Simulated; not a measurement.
# Pd3Pr3Ge3, PBE: a self-consistent calculation at fixed positions

Program: an electronic-structure code (development build), plane waves with its own PAW datasets. The cell is a known structure type with other elements put in, at an estimated volume. It was generated, and needn't be a real material.

## Input

Lengths are in Å, energies in eV and positions fractional. Keys for the starting density, mixing and convergence are left out.

```yaml
crystal:
  lattice:
    - [7.1245596, 0.0, 0.0]
    - [-3.56228031, 6.17004992, 0.0]
    - [0.0, 0.0, 4.12352383]
  atoms:
    - { symbol: Pd, position: [0.0, 0.0, 0.0], spin: 1.0 }
    - { symbol: Pr, position: [0.5867, 0.0, 0.0], spin: 2.0 }
    - { symbol: Pr, position: [0.4133, 0.4133, 0.0], spin: 2.0 }
    - { symbol: Pr, position: [0.0, 0.5867, 0.0], spin: 2.0 }
    - { symbol: Ge, position: [0.2467, 0.0, 0.5] }
    - { symbol: Ge, position: [0.7533, 0.7533, 0.5] }
    - { symbol: Ge, position: [0.0, 0.2467, 0.5] }
    - { symbol: Pd, position: [0.3333, 0.6667, 0.5], spin: 1.0 }
    - { symbol: Pd, position: [0.6667, 0.3333, 0.5], spin: 1.0 }
kpoints:
  mp_grid: { grid: [3, 3, 5], shift: [0.0, 0.0, 0.5] }
magnetization:
  spin_polarized: true
scf:
  occupations: { method: fermi_dirac }
hamiltonian:
  pseudopotentials: { kind: paw }
  xc: pbe
basis:
  ecutwfc: 420
```

## Result

- Free energy: -54614.6055 eV per cell, -6068.2895 eV per atom (its zero depends on the PAW datasets)
- Energy extrapolated to zero smearing: -54614.2936 eV per cell
- Valence electrons: 135
- k-points at the start of the run: 12
- Spin: collinear
- Total spin moment of the cell: about 6.5 μB

Electrons near each atom are the smooth valence density's integral over a sphere (radii in Å: Pd 1.40, Pr 1.40, Ge 1.40). The spheres may overlap, only waves up to 11 Å⁻¹ are summed, and the values aren't ionic charges. The spin moments are the program's own, from other spheres that don't overlap.

| Atom | Electrons | Spin moment, μB |
|---|---|---|
| Pd 1 | 17.43 | 0.01 |
| Pr 2 | 10.56 | 2.04 |
| Pr 3 | 10.56 | 2.04 |
| Pr 4 | 10.56 | 2.04 |
| Ge 5 | 12.94 | -0.01 |
| Ge 6 | 12.94 | -0.02 |
| Ge 7 | 12.94 | -0.01 |
| Pd 8 | 17.46 | -0.03 |
| Pd 9 | 17.46 | -0.03 |

Long-wave Fourier components of the smooth valence density, as the integral over the cell of the density times exp(-iG·r), in electrons:

| h k l | d, Å | Re | Im |
|---|---|---|---|
| 1 -1 0 | 6.170 | 5.75 | 0.00 |
| 0 1 0 | 6.170 | 5.77 | 0.00 |
| 1 0 0 | 6.170 | 5.77 | 0.00 |
| 0 0 1 | 4.123 | -23.9 | 0.00 |
| 1 -2 0 | 3.562 | 20.5 | -7.30 |
| 2 -1 0 | 3.562 | 20.5 | 7.30 |
| 1 1 0 | 3.562 | 20.5 | -7.30 |
| 1 -1 1 | 3.428 | 10.2 | 0.00 |
| 1 -1 -1 | 3.428 | 10.2 | 0.00 |
| 0 1 1 | 3.428 | 10.1 | 0.00 |
| 0 1 -1 | 3.428 | 10.1 | 0.00 |
| 1 0 1 | 3.428 | 10.1 | 0.00 |
| 1 0 -1 | 3.428 | 10.1 | 0.00 |
| 2 -2 0 | 3.085 | 1.37 | 0.00 |

This state isn't known to be the ground state. An open f shell has many self-consistent states, and a run often ends in a higher one.
